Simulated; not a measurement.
# Ca2Ni2Sb2H2, a composed functional: a self-consistent calculation at fixed positions

Program: an electronic-structure code (development build), plane waves with its own PAW datasets. The cell is a known structure type with other elements put in, at an estimated volume. It was generated, and needn't be a real material.

## Input

Lengths are in Å, energies in eV and positions fractional. Keys for the starting density, mixing and convergence are left out.

```yaml
crystal:
  lattice:
    - [4.164309, 0.0, 0.0]
    - [0.0, 4.164309, 0.0]
    - [0.0, 0.0, 8.079415]
  atoms:
    - { symbol: Ca, position: [0.25, 0.25, 0.15473] }
    - { symbol: Ca, position: [0.75, 0.75, 0.84527] }
    - { symbol: Ni, position: [0.75, 0.25, 0.5] }
    - { symbol: Ni, position: [0.25, 0.75, 0.5] }
    - { symbol: Sb, position: [0.25, 0.25, 0.65441] }
    - { symbol: Sb, position: [0.75, 0.75, 0.34559] }
    - { symbol: H, position: [0.75, 0.25, 0.0] }
    - { symbol: H, position: [0.25, 0.75, 0.0] }
kpoints:
  mp_grid: { grid: [4, 4, 3], shift: [0.0, 0.0, 0.0] }
magnetization:
  spin_polarized: false
scf:
  occupations: { method: fermi_dirac }
  lower_state_search: "off"
hamiltonian:
  pseudopotentials: { kind: paw }
  xc: { exchange: r2scan, correlation: pbe }
basis:
  ecutwfc: 500
```

## Result

- Free energy: -28366.9343 eV per cell, -3545.8668 eV per atom (its zero depends on the PAW datasets)
- Energy extrapolated to zero smearing: -28366.8945 eV per cell
- Valence electrons: 88
- k-points at the start of the run: 12
- Spin: not polarised

Electrons near each atom are the smooth valence density's integral over a sphere (radii in Å: Ca 1.40, Ni 1.38, Sb 1.40, H 0.66). The spheres may overlap, only waves up to 11 Å⁻¹ are summed, and the values aren't ionic charges.

| Atom | Electrons |
|---|---|
| Ca 1 | 8.32 |
| Ca 2 | 8.32 |
| Ni 3 | 18.01 |
| Ni 4 | 18.01 |
| Sb 5 | 13.47 |
| Sb 6 | 13.47 |
| H 7 | 0.65 |
| H 8 | 0.65 |

Long-wave Fourier components of the smooth valence density, as its integral over the cell times exp(-iG·r), in electrons:

| h k l | d, Å | Re | Im |
|---|---|---|---|
| 0 0 1 | 8.079 | -38.0 | 0.00 |
| 0 0 2 | 4.040 | 19.5 | 0.00 |
| 0 1 1 | 3.702 | 6.39 | 0.00 |
| 0 1 -1 | 3.702 | -6.39 | 0.00 |
| 1 0 1 | 3.702 | 6.39 | 0.00 |
| 1 0 -1 | 3.702 | -6.39 | 0.00 |
| 1 1 0 | 2.945 | 0.23 | 0.00 |
| 1 -1 0 | 2.945 | -0.23 | 0.00 |
| 0 1 2 | 2.900 | -26.2 | 0.00 |
| 0 1 -2 | 2.900 | 26.2 | 0.00 |
| 1 0 2 | 2.900 | -26.2 | 0.00 |
| 1 0 -2 | 2.900 | 26.2 | 0.00 |
| 1 1 1 | 2.767 | -21.2 | 0.00 |
| 1 1 -1 | 2.767 | -21.2 | 0.00 |

This state isn't known to be the ground state.
